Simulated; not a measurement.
# Ge4Zr2, PBE: a self-consistent calculation at fixed positions

Program: an electronic-structure code (development build), plane waves with its own PAW datasets. The cell is disordered. It was generated, and needn't be a real material.

## Input

Lengths are in Å, energies in eV and positions fractional. Keys for the starting density, mixing and convergence are left out.

```yaml
crystal:
  lattice:
    - [4.912033, 0.752564, 1.811417]
    - [0.386637, 4.739012, -0.523157]
    - [-0.409318, 0.604051, 4.937891]
  atoms:
    - { symbol: Ge, position: [0.75763, 0.633805, 0.161465] }
    - { symbol: Ge, position: [0.612297, 0.160948, 0.104102] }
    - { symbol: Zr, position: [0.455015, 0.963347, 0.650758] }
    - { symbol: Zr, position: [0.991833, 0.46092, 0.593404] }
    - { symbol: Ge, position: [0.259215, 0.533574, 0.012333] }
    - { symbol: Ge, position: [0.063988, 0.035383, 0.175201] }
kpoints:
  mp_grid: { grid: [4, 4, 4], shift: [0.5, 0.5, 0.0] }
magnetization:
  spin_polarized: false
scf:
  occupations: { method: fermi_dirac }
  lower_state_search: "off"
hamiltonian:
  pseudopotentials: { kind: paw }
  xc: pbe
basis:
  ecutwfc: 420
```

## Result

- Free energy: -25546.9546 eV per cell, -4257.8258 eV per atom (its zero depends on the PAW datasets)
- Energy extrapolated to zero smearing: -25546.8785 eV per cell
- Valence electrons: 80
- k-points at the start of the run: 32
- Spin: not polarised

Electrons near each atom are the smooth valence density's integral over a sphere (radii in Å: Ge 1.40, Zr 1.40). The spheres may overlap, only waves up to 11 Å⁻¹ are summed, and the values aren't ionic charges.

| Atom | Electrons |
|---|---|
| Ge 1 | 13.24 |
| Ge 2 | 13.22 |
| Zr 3 | 9.98 |
| Zr 4 | 9.93 |
| Ge 5 | 13.23 |
| Ge 6 | 13.11 |

Long-wave Fourier components of the smooth valence density, as its integral over the cell times exp(-iG·r), in electrons:

| h k l | d, Å | Re | Im |
|---|---|---|---|
| 1 0 0 | 4.991 | 2.12 | 1.01 |
| 0 0 1 | 4.787 | 20.4 | -16.7 |
| 0 1 0 | 4.701 | -1.60 | -1.46 |
| 1 0 1 | 4.080 | 6.14 | -6.72 |
| 1 1 0 | 3.789 | -8.87 | 2.16 |
| 0 1 -1 | 3.437 | -2.14 | 2.69 |
| 0 1 1 | 3.277 | -4.15 | -5.15 |
| 1 1 1 | 3.265 | 11.6 | 5.35 |
| 1 -1 0 | 3.145 | -6.33 | -1.02 |
| 1 0 -1 | 3.050 | -12.9 | 4.59 |
| 1 -1 1 | 2.926 | -1.60 | -14.1 |
| 1 1 -1 | 2.744 | 10.6 | 21.4 |
| 2 0 1 | 2.526 | -28.0 | -2.48 |
| 2 0 0 | 2.495 | -1.24 | -9.95 |

This state isn't known to be the ground state.
